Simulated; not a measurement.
# Cd2Ti2O6, r2SCAN: a self-consistent calculation at fixed positions

Program: an electronic-structure code (development build), plane waves with its own PAW datasets. The cell is strained, with displaced atoms. It was generated, and needn't be a real material.

## Input

Lengths are in Å, energies in eV and positions fractional. Keys for the starting density, mixing and convergence are left out.

```yaml
crystal:
  lattice:
    - [2.219863, -1.582434, -4.04952]
    - [0.102722, 2.921381, -4.095837]
    - [3.480393, 1.831502, 4.080433]
  atoms:
    - { symbol: Cd, position: [0.373484, 0.32388, 0.003672] }
    - { symbol: Cd, position: [0.698185, 0.625057, 0.966573] }
    - { symbol: Ti, position: [0.153298, 0.173509, 0.463424] }
    - { symbol: Ti, position: [0.828133, 0.841368, 0.526222] }
    - { symbol: O, position: [0.534325, 0.956153, 0.775689] }
    - { symbol: O, position: [0.274268, 0.502123, 0.731776] }
    - { symbol: O, position: [0.948618, 0.22658, 0.732828] }
    - { symbol: O, position: [0.443757, 0.046279, 0.240125] }
    - { symbol: O, position: [0.762544, 0.472957, 0.245055] }
    - { symbol: O, position: [0.996976, 0.741062, 0.193855] }
kpoints:
  mp_grid: { grid: [5, 4, 4], shift: [0.5, 0.5, 0.5] }
magnetization:
  spin_polarized: false
scf:
  occupations: { method: fermi_dirac, width: 0.0195 }
  lower_state_search: "off"
hamiltonian:
  pseudopotentials: { kind: paw }
  xc: r2scan
basis:
  ecutwfc: 500
```

## Result

- Free energy: -24953.8585 eV per cell, -2495.3859 eV per atom (its zero depends on the PAW datasets)
- Energy extrapolated to zero smearing: -24953.8585 eV per cell
- Valence electrons: 100
- k-points at the start of the run: 40
- Spin: not polarised

Electrons near each atom are the smooth valence density's integral over a sphere (radii in Å: Cd 1.40, Ti 1.40, O 0.95). The spheres may overlap, only waves up to 11 Å⁻¹ are summed, and the values aren't ionic charges.

| Atom | Electrons |
|---|---|
| Cd 1 | 20.01 |
| Cd 2 | 20.56 |
| Ti 3 | 11.53 |
| Ti 4 | 11.27 |
| O 5 | 5.91 |
| O 6 | 5.88 |
| O 7 | 5.80 |
| O 8 | 5.77 |
| O 9 | 5.90 |
| O 10 | 5.96 |

Long-wave Fourier components of the smooth valence density, as the integral over the cell of the density times exp(-iG·r), in electrons:

| h k l | d, Å | Re | Im |
|---|---|---|---|
| 0 0 1 | 5.006 | 16.9 | 2.71 |
| 0 1 0 | 4.258 | -9.47 | -4.28 |
| 1 1 -1 | 4.074 | -5.08 | 0.55 |
| 1 0 0 | 4.058 | -7.24 | 5.25 |
| 1 1 0 | 3.786 | -26.5 | 0.57 |
| 1 0 -1 | 3.721 | -23.1 | 5.78 |
| 0 1 -1 | 3.674 | -24.6 | 0.89 |
| 0 1 1 | 2.935 | -20.1 | -1.37 |
| 1 0 1 | 2.783 | -19.7 | 0.65 |
| 1 1 -2 | 2.768 | -21.9 | 6.71 |
| 1 2 -1 | 2.511 | 22.1 | -1.28 |
| 1 1 1 | 2.507 | -4.60 | 3.46 |
| 0 0 2 | 2.503 | 11.4 | 1.20 |
| 1 -1 0 | 2.484 | 25.8 | -7.92 |

This state isn't known to be the ground state.
